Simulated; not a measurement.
# NaFeO2, CAM-B3LYP: a self-consistent calculation at fixed positions

Program: an electronic-structure code (development build), plane waves with its own PAW datasets. The cell matches entry 1010644 of the Crystallography Open Database, at 0.969 times its volume per atom.

## Input

Lengths are in Å, energies in eV and positions fractional. Keys for the starting density, mixing and convergence are left out.

```yaml
crystal:
  lattice:
    - [5.53221126, 0.0, 0.0]
    - [4.72553766, 2.87656182, 0.0]
    - [4.72553766, 1.32517737, 2.55314024]
  atoms:
    - { symbol: Na, position: [0.0, 0.0, 0.0], spin: 0.0 }
    - { symbol: Fe, position: [0.5, 0.5, 0.5], spin: 4.0 }
    - { symbol: O, position: [0.222, 0.222, 0.222], spin: 0.0 }
    - { symbol: O, position: [0.778, 0.778, 0.778], spin: 0.0 }
kpoints:
  mp_grid: { grid: [7, 7, 7], shift: [0, 0, 0] }
magnetization:
  spin_polarized: true
scf:
  occupations: { method: fermi_dirac }
hamiltonian:
  pseudopotentials: { kind: paw }
  xc: cam_b3lyp
basis:
  ecutwfc: 420
```

## Result

- Free energy: -7115.5295 eV per cell, -1778.8824 eV per atom (its zero depends on the PAW datasets)
- Energy extrapolated to zero smearing: -7115.5295 eV per cell
- Valence electrons: 37
- k-points at the start of the run: 44
- Spin: collinear
- Total spin moment of the cell: about 5.0 μB

Electrons near each atom are the smooth valence density's integral over a sphere (radii in Å: Na 1.40, Fe 1.40, O 0.95). The spheres may overlap, only waves up to 11 Å⁻¹ are summed, and the values aren't ionic charges. The spin moments are the program's own, from other spheres that don't overlap.

| Atom | Electrons | Spin moment, μB |
|---|---|---|
| Na 1 | 8.45 | 0.01 |
| Fe 2 | 16.52 | 3.98 |
| O 3 | 5.86 | 0.31 |
| O 4 | 5.86 | 0.31 |

Long-wave Fourier components of the smooth valence density, as its integral over the cell times exp(-iG·r), in electrons:

| h k l | d, Å | Re | Im |
|---|---|---|---|
| 1 1 1 | 5.256 | -11.6 | 0.00 |
| 2 2 2 | 2.628 | 12.4 | 0.00 |
| 0 1 0 | 2.553 | -2.48 | 0.00 |
| 1 0 0 | 2.553 | -2.48 | 0.00 |
| 0 0 1 | 2.553 | -2.48 | 0.00 |
| 0 1 1 | 2.458 | 8.56 | 0.00 |
| 1 0 1 | 2.458 | 8.56 | 0.00 |
| 1 1 0 | 2.458 | 8.56 | 0.00 |
| 2 1 1 | 2.163 | 19.8 | 0.00 |
| 1 2 1 | 2.163 | 19.8 | 0.00 |
| 1 1 2 | 2.163 | 19.8 | 0.00 |
| 2 2 1 | 2.000 | 1.69 | 0.00 |
| 1 2 2 | 2.000 | 1.69 | 0.00 |
| 2 1 2 | 2.000 | 1.69 | 0.00 |

This state isn't known to be the ground state. A hybrid can settle in a wrong state on a partly filled d or f shell, so these values are doubtful.
